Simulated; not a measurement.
# Cu2Bi2Ba2, PBE with spin-orbit coupling: a self-consistent calculation at fixed positions

Program: an electronic-structure code (development build), plane waves with its own PAW datasets. The cell is strained, with displaced atoms. It was generated, and needn't be a real material.

## Input

Lengths are in Å, energies in eV and positions fractional. Keys for the starting density, mixing and convergence are left out.

```yaml
crystal:
  lattice:
    - [4.719555, -0.001824, 0.015973]
    - [-2.361357, 4.087057, -0.027488]
    - [0.031898, -0.04497, 9.376026]
  atoms:
    - { symbol: Cu, position: [0.350696, 0.675545, 0.75883] }
    - { symbol: Cu, position: [0.660949, 0.318623, 0.253651] }
    - { symbol: Bi, position: [0.348387, 0.689075, 0.25036] }
    - { symbol: Bi, position: [0.661187, 0.336219, 0.746861] }
    - { symbol: Ba, position: [0.004361, 0.995879, 0.010448] }
    - { symbol: Ba, position: [0.99828, 0.995847, 0.507419] }
kpoints:
  mp_grid: { grid: [5, 5, 2], shift: [0.5, 0.5, 0.5] }
magnetization:
  noncollinear: true
  spin_orbit: true
scf:
  occupations: { method: gaussian, width: 0.0868 }
hamiltonian:
  pseudopotentials: { kind: paw_fr }
  xc: pbe
basis:
  ecutwfc: 420
```

## Result

- Free energy: -50039.6806 eV per cell, -8339.9468 eV per atom (its zero depends on the PAW datasets)
- Energy extrapolated to zero smearing: -50039.6805 eV per cell
- Valence electrons: 88
- k-points at the start of the run: 25
- Spin: spinor wavefunctions, with every site's spin moment under 0.01 μB

Electrons near each atom are the smooth valence density's integral over a sphere (radii in Å: Cu 1.40, Bi 1.40, Ba 1.40). The spheres may overlap, only waves up to 11 Å⁻¹ are summed, and the values aren't ionic charges.

| Atom | Electrons |
|---|---|
| Cu 1 | 18.39 |
| Cu 2 | 18.41 |
| Bi 3 | 13.07 |
| Bi 4 | 13.06 |
| Ba 5 | 7.38 |
| Ba 6 | 7.39 |

Long-wave Fourier components of the smooth valence density, as the integral over the cell of the density times exp(-iG·r), in electrons:

| h k l | d, Å | Re | Im |
|---|---|---|---|
| 0 0 1 | 9.376 | 0.28 | -0.19 |
| 0 0 2 | 4.688 | -44.2 | 0.87 |
| 1 -1 0 | 4.088 | -16.1 | 0.02 |
| 0 1 0 | 4.086 | -12.8 | 0.77 |
| 1 0 0 | 4.086 | -19.3 | 0.93 |
| 1 -1 1 | 3.762 | -10.5 | 3.34 |
| 0 1 -1 | 3.759 | 10.9 | 3.27 |
| 1 0 1 | 3.747 | 9.70 | -1.90 |
| 1 0 -1 | 3.744 | -10.1 | -0.81 |
| 1 -1 -1 | 3.733 | 10.4 | -1.20 |
| 0 1 1 | 3.733 | -11.2 | -0.73 |
| 0 0 3 | 3.125 | -0.94 | -0.02 |
| 1 -1 2 | 3.098 | 28.8 | -2.38 |
| 0 1 -2 | 3.095 | 28.4 | 1.57 |

This state isn't known to be the ground state.
